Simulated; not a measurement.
# Si4O2N4Pt, a composed functional: a self-consistent calculation at fixed positions

Program: an electronic-structure code (development build), plane waves with its own PAW datasets. The cell is a crystal's, with a point defect. It was generated, and needn't be a real material.

## Input

Lengths are in Å, energies in eV and positions fractional. Keys for the starting density, mixing and convergence are left out.

```yaml
crystal:
  lattice:
    - [4.675318, 2.879029, 0.034674]
    - [4.647926, -2.834773, -0.040977]
    - [0.003446, -0.066823, -5.034068]
  atoms:
    - { symbol: Si, position: [0.310642, 0.045541, 0.706453] }
    - { symbol: Si, position: [0.672024, 0.99251, 0.201524] }
    - { symbol: Si, position: [0.985324, 0.651006, 0.747006] }
    - { symbol: Si, position: [0.031209, 0.340113, 0.220252] }
    - { symbol: O, position: [0.211282, 0.787298, 0.781872] }
    - { symbol: O, position: [0.776419, 0.229942, 0.291348] }
    - { symbol: "N", position: [0.354835, 0.081204, 0.366381] }
    - { symbol: "N", position: [0.650873, 0.950168, 0.889381] }
    - { symbol: "N", position: [0.893322, 0.678905, 0.349189] }
    - { symbol: "N", position: [0.088552, 0.356622, 0.858066] }
    - { symbol: Pt, position: [0.428999, 0.580651, 0.366693] }
kpoints:
  mp_grid: { grid: [4, 4, 4], shift: [0.5, 0.5, 0.5] }
magnetization:
  spin_polarized: false
scf:
  occupations: { method: fermi_dirac }
  lower_state_search: "off"
hamiltonian:
  pseudopotentials: { kind: paw }
  xc: { exchange: rpw86, correlation: lyp }
total_charge: 2
basis:
  ecutwfc: 420
```

## Result

- Free energy: -17908.2885 eV per cell, -1628.0262 eV per atom (its zero depends on the PAW datasets)
- Energy extrapolated to zero smearing: -17908.1974 eV per cell
- Valence electrons: 64
- k-points at the start of the run: 32
- Spin: not polarised

Electrons near each atom are the smooth valence density's integral over a sphere (radii in Å: Si 1.40, O 0.95, N 1.02, Pt 1.40). The spheres may overlap, only waves up to 11 Å⁻¹ are summed, and the values aren't ionic charges.

| Atom | Electrons |
|---|---|
| Si 1 | 4.82 |
| Si 2 | 5.84 |
| Si 3 | 5.18 |
| Si 4 | 4.63 |
| O 5 | 5.76 |
| O 6 | 5.84 |
| N 7 | 5.13 |
| N 8 | 5.13 |
| N 9 | 5.04 |
| N 10 | 5.36 |
| Pt 11 | 16.50 |

Long-wave Fourier components of the smooth valence density, as its integral over the cell times exp(-iG·r), in electrons:

| h k l | d, Å | Re | Im |
|---|---|---|---|
| 0 0 1 | 5.033 | -8.84 | -11.1 |
| 1 0 0 | 4.891 | -6.60 | -5.91 |
| 0 1 0 | 4.850 | -5.55 | 6.07 |
| 1 1 0 | 4.662 | 4.25 | 0.60 |
| 1 0 -1 | 3.547 | 1.26 | -5.37 |
| 0 1 1 | 3.534 | 3.79 | 3.98 |
| 1 0 1 | 3.470 | 13.9 | 12.8 |
| 0 1 -1 | 3.452 | 10.5 | -11.0 |
| 1 1 1 | 3.422 | -9.57 | -6.31 |
| 1 1 -1 | 3.417 | -7.89 | 10.1 |
| 1 -1 0 | 2.856 | -4.30 | 7.87 |
| 2 1 0 | 2.741 | -14.5 | -3.68 |
| 1 2 0 | 2.719 | -13.3 | 6.63 |
| 0 0 2 | 2.516 | -11.2 | 23.4 |

This state isn't known to be the ground state.
